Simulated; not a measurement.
# Cr2Sb2, LDA with spin-orbit coupling: a self-consistent calculation at fixed positions

Program: an electronic-structure code (development build), plane waves with its own PAW datasets. The cell is strained, with displaced atoms. It was generated, and needn't be a real material.

## Input

Lengths are in Å, energies in eV and positions fractional. Keys for the starting density, mixing and convergence are left out.

```yaml
crystal:
  lattice:
    - [2.175723, 3.527102, -0.05736]
    - [-1.898993, 3.367331, 0.0119]
    - [-0.091718, -0.034757, 5.205973]
  atoms:
    - { symbol: Cr, position: [0.99469, 0.961731, 0.991471], spin: 3, spin_axis: [0.52496, 0.85102, -0.01384] }
    - { symbol: Cr, position: [0.990577, 0.012539, 0.487486], spin: 3, spin_axis: [0.52496, 0.85102, -0.01384] }
    - { symbol: Sb, position: [0.348911, 0.3338, 0.251976] }
    - { symbol: Sb, position: [0.684789, 0.650148, 0.757992] }
kpoints:
  mp_grid: { grid: [5, 5, 4], shift: [0.5, 0.0, 0.0] }
magnetization:
  noncollinear: true
  spin_orbit: true
scf:
  occupations: { method: fermi_dirac }
hamiltonian:
  pseudopotentials: { kind: paw_fr }
  xc: lda
basis:
  ecutwfc: 420
```

## Result

- Free energy: -19321.5349 eV per cell, -4830.3837 eV per atom (its zero depends on the PAW datasets)
- Energy extrapolated to zero smearing: -19321.5030 eV per cell
- Valence electrons: 58
- k-points at the start of the run: 100
- Spin: spinor wavefunctions
- Total spin moment of the cell: about (0.0, 0.0, 0.0) μB

Electrons near each atom are the smooth valence density's integral over a sphere (radii in Å: Cr 1.40, Sb 1.40). The spheres may overlap, only waves up to 11 Å⁻¹ are summed, and the values aren't ionic charges. The spin moments are the program's own, under a smooth weight round each atom that overlaps its neighbours', so an atom can show some of a neighbour's spin and they needn't add up to the total.

| Atom | Electrons | Spin moment (x, y, z), μB |
|---|---|---|
| Cr 1 | 13.69 | 0.04, 0.01, -2.00 |
| Cr 2 | 13.60 | -0.05, -0.01, 2.04 |
| Sb 3 | 13.40 | 0.00, 0.00, 0.00 |
| Sb 4 | 13.41 | 0.00, 0.00, -0.01 |

Long-wave Fourier components of the smooth valence density, as the integral over the cell of the density times exp(-iG·r), in electrons:

| h k l | d, Å | Re | Im |
|---|---|---|---|
| 0 0 1 | 5.203 | 0.49 | -0.32 |
| 1 0 0 | 3.626 | 11.0 | 2.06 |
| 1 1 0 | 3.439 | 11.0 | 3.10 |
| 0 1 0 | 3.383 | 9.32 | 1.09 |
| 1 0 -1 | 3.027 | 15.4 | -1.15 |
| 1 0 1 | 2.926 | -15.1 | 1.62 |
| 1 1 -1 | 2.884 | -15.6 | 3.31 |
| 0 1 1 | 2.866 | -14.9 | 2.41 |
| 1 1 1 | 2.854 | 14.4 | 1.12 |
| 0 1 -1 | 2.808 | 13.8 | 4.25 |
| 0 0 2 | 2.602 | 1.05 | 3.24 |
| 1 0 -2 | 2.151 | 20.9 | -1.50 |
| 1 1 -2 | 2.086 | 18.8 | 0.01 |
| 0 1 2 | 2.085 | 19.6 | 2.86 |

This state isn't known to be the ground state.
